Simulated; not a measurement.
# Zr8Pd24, a composed functional: a self-consistent calculation at fixed positions

Program: an electronic-structure code (development build), plane waves with its own PAW datasets. The cell is a crystal's, with a point defect. It was generated, and needn't be a real material.

## Input

Lengths are in Å, energies in eV and positions fractional. Keys for the starting density, mixing and convergence are left out.

```yaml
crystal:
  lattice:
    - [8.592932, 4.95887, 0.000589]
    - [-2.86965, 4.968118, -0.001648]
    - [2.863481, 4.961425, 9.435875]
  atoms:
    - { symbol: Zr, position: [0.000259, 0.003804, 0.99865] }
    - { symbol: Zr, position: [0.496672, 0.498044, 0.997944] }
    - { symbol: Zr, position: [0.245979, 0.249678, 0.505698] }
    - { symbol: Zr, position: [0.755261, 0.739029, 0.495937] }
    - { symbol: Zr, position: [0.046722, 0.366345, 0.2512] }
    - { symbol: Pd, position: [0.543314, 0.885337, 0.249564] }
    - { symbol: Zr, position: [0.463126, 0.116924, 0.748897] }
    - { symbol: Zr, position: [0.948821, 0.621994, 0.752529] }
    - { symbol: Pd, position: [0.293865, 0.1339, 0.245166] }
    - { symbol: Pd, position: [0.788481, 0.607226, 0.252364] }
    - { symbol: Pd, position: [0.20662, 0.886441, 0.747745] }
    - { symbol: Pd, position: [0.697525, 0.37737, 0.764757] }
    - { symbol: Pd, position: [0.042259, 0.864026, 0.249902] }
    - { symbol: Zr, position: [0.54533, 0.383299, 0.241919] }
    - { symbol: Pd, position: [0.206865, 0.371163, 0.755148] }
    - { symbol: Pd, position: [0.711979, 0.874922, 0.754899] }
    - { symbol: Pd, position: [0.302592, 0.62159, 0.244735] }
    - { symbol: Pd, position: [0.792748, 0.131917, 0.250967] }
    - { symbol: Pd, position: [0.466214, 0.614803, 0.756892] }
    - { symbol: Pd, position: [0.958179, 0.132723, 0.74362] }
    - { symbol: Pd, position: [0.245646, 0.743782, 0.005365] }
    - { symbol: Pd, position: [0.744607, 0.246105, 0.002315] }
    - { symbol: Pd, position: [0.990862, 0.009215, 0.497766] }
    - { symbol: Pd, position: [0.497089, 0.502209, 0.497556] }
    - { symbol: Pd, position: [0.003346, 0.492407, 0.997587] }
    - { symbol: Pd, position: [0.493854, 0.991747, 0.005395] }
    - { symbol: Pd, position: [0.001155, 0.503071, 0.50507] }
    - { symbol: Pd, position: [0.506826, 0.008117, 0.493983] }
    - { symbol: Pd, position: [0.247807, 0.244149, 0.99696] }
    - { symbol: Pd, position: [0.755124, 0.759237, 0.997942] }
    - { symbol: Pd, position: [0.248745, 0.750246, 0.500167] }
    - { symbol: Pd, position: [0.748572, 0.250932, 0.500023] }
kpoints:
  mp_grid: { grid: [2, 4, 2], shift: [0.0, 0.0, 0.0] }
magnetization:
  spin_polarized: false
scf:
  occupations: { method: fermi_dirac }
  lower_state_search: "off"
hamiltonian:
  pseudopotentials: { kind: paw }
  xc: { exchange: b88, correlation: lda }
basis:
  ecutwfc: 420
```

## Result

- Free energy: -202979.2907 eV per cell, -6343.1028 eV per atom (its zero depends on the PAW datasets)
- Energy extrapolated to zero smearing: -202979.0951 eV per cell
- Valence electrons: 528
- k-points at the start of the run: 12
- Spin: not polarised

Electrons near each atom are the smooth valence density's integral over a sphere (radii in Å: Zr 1.40, Pd 1.40). The spheres may overlap, only waves up to 11 Å⁻¹ are summed, and the values aren't ionic charges.

| Atom | Electrons |
|---|---|
| Zr 1 | 10.01 |
| Zr 2 | 10.15 |
| Zr 3 | 10.06 |
| Zr 4 | 10.00 |
| Zr 5 | 10.03 |
| Pd 6 | 17.36 |
| Zr 7 | 9.99 |
| Zr 8 | 10.02 |
| Pd 9 | 17.42 |
| Pd 10 | 17.42 |
| Pd 11 | 17.39 |
| Pd 12 | 17.47 |
| Pd 13 | 17.42 |
| Zr 14 | 10.16 |
| Pd 15 | 17.41 |
| Pd 16 | 17.44 |
| Pd 17 | 17.43 |
| Pd 18 | 17.42 |
| Pd 19 | 17.42 |
| Pd 20 | 17.43 |
| Pd 21 | 17.43 |
| Pd 22 | 17.44 |
| Pd 23 | 17.43 |
| Pd 24 | 17.39 |
| Pd 25 | 17.41 |
| Pd 26 | 17.40 |
| Pd 27 | 17.43 |
| Pd 28 | 17.39 |
| Pd 29 | 17.44 |
| Pd 30 | 17.42 |
| Pd 31 | 17.34 |
| Pd 32 | 17.42 |

Long-wave Fourier components of the smooth valence density, as the integral over the cell of the density times exp(-iG·r), in electrons:

| h k l | d, Å | Re | Im |
|---|---|---|---|
| 0 0 1 | 9.436 | 3.86 | -0.97 |
| 1 0 1 | 8.782 | -3.22 | 0.45 |
| 1 0 0 | 8.781 | -1.18 | 2.10 |
| 0 1 0 | 5.490 | 6.64 | 2.82 |
| 0 1 1 | 5.488 | 8.60 | -7.81 |
| 1 0 2 | 5.313 | -3.26 | -3.66 |
| 1 0 -1 | 5.313 | -1.92 | -4.56 |
| 1 -1 0 | 4.968 | -16.5 | 11.1 |
| 1 1 1 | 4.966 | -17.6 | 7.78 |
| 2 0 1 | 4.961 | -11.1 | -1.33 |
| 0 0 2 | 4.718 | 0.29 | 2.52 |
| 1 -1 1 | 4.397 | -9.10 | 11.6 |
| 1 1 0 | 4.395 | 10.9 | -6.36 |
| 1 -1 -1 | 4.395 | 10.1 | -11.3 |

This state isn't known to be the ground state.
